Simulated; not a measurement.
# Cu4FeTe2S6, revPBE: a self-consistent calculation at fixed positions

Program: an electronic-structure code (development build), plane waves with its own PAW datasets. The cell is a crystal's, with a point defect. It was generated, and needn't be a real material.

## Input

Lengths are in Å, energies in eV and positions fractional. Keys for the starting density, mixing and convergence are left out.

```yaml
crystal:
  lattice:
    - [-0.041754, 5.537002, -0.168174]
    - [6.323811, -2.814239, 0.197889]
    - [1.188916, 0.249017, -8.780533]
  atoms:
    - { symbol: Cu, position: [0.806896, 0.265838, 0.070252] }
    - { symbol: Cu, position: [0.564464, 0.731704, 0.932274] }
    - { symbol: Cu, position: [0.42152, 0.414606, 0.336221] }
    - { symbol: Cu, position: [0.013882, 0.581498, 0.657431] }
    - { symbol: Fe, position: [0.725542, 0.984655, 0.496653] }
    - { symbol: Te, position: [0.176148, 0.906235, 0.196939] }
    - { symbol: Te, position: [0.308821, 0.143214, 0.7998] }
    - { symbol: S, position: [0.999514, 0.038139, 0.971407] }
    - { symbol: S, position: [0.490956, 0.12947, 0.293181] }
    - { symbol: S, position: [0.391862, 0.850269, 0.70444] }
    - { symbol: S, position: [0.246923, 0.597725, 0.139109] }
    - { symbol: S, position: [0.68824, 0.429655, 0.849872] }
    - { symbol: S, position: [0.03893, 0.259091, 0.596072] }
kpoints:
  mp_grid: { grid: [4, 3, 2], shift: [0.0, 0.0, 0.0] }
magnetization:
  spin_polarized: false
scf:
  occupations: { method: gaussian, width: 0.1103 }
  lower_state_search: "off"
hamiltonian:
  pseudopotentials: { kind: paw }
  xc: revpbe
total_charge: 2
basis:
  ecutwfc: 420
```

## Result

- Free energy: -50406.0680 eV per cell, -3877.3898 eV per atom (its zero depends on the PAW datasets)
- Energy extrapolated to zero smearing: -50406.0382 eV per cell
- Valence electrons: 158
- k-points at the start of the run: 14
- Spin: not polarised

Electrons near each atom are the smooth valence density's integral over a sphere (radii in Å: Cu 1.40, Fe 1.40, Te 1.40, S 1.32). The spheres may overlap, only waves up to 11 Å⁻¹ are summed, and the values aren't ionic charges.

| Atom | Electrons |
|---|---|
| Cu 1 | 18.23 |
| Cu 2 | 18.24 |
| Cu 3 | 18.13 |
| Cu 4 | 18.42 |
| Fe 5 | 15.16 |
| Te 6 | 14.32 |
| Te 7 | 14.38 |
| S 8 | 5.68 |
| S 9 | 5.65 |
| S 10 | 5.33 |
| S 11 | 5.25 |
| S 12 | 5.39 |
| S 13 | 5.19 |

Long-wave Fourier components of the smooth valence density, as its integral over the cell times exp(-iG·r), in electrons:

| h k l | d, Å | Re | Im |
|---|---|---|---|
| 0 0 1 | 8.789 | 12.4 | 3.43 |
| 0 1 0 | 6.260 | 2.27 | -7.14 |
| 0 1 1 | 5.407 | -10.2 | -1.91 |
| 1 -1 0 | 5.100 | -7.52 | 4.09 |
| 1 0 0 | 5.017 | -9.46 | -0.81 |
| 0 1 -1 | 4.838 | 15.3 | 3.93 |
| 1 0 1 | 4.559 | -10.3 | 16.8 |
| 1 -1 1 | 4.425 | -2.59 | -9.30 |
| 1 -1 -1 | 4.398 | -0.74 | 6.30 |
| 0 0 2 | 4.394 | -2.26 | -3.52 |
| 1 0 -1 | 4.180 | -1.73 | -4.85 |
| 0 1 2 | 3.813 | 12.9 | 2.82 |
| 1 0 2 | 3.484 | 4.74 | -3.71 |
| 0 1 -2 | 3.414 | 8.58 | 1.71 |

This state isn't known to be the ground state.
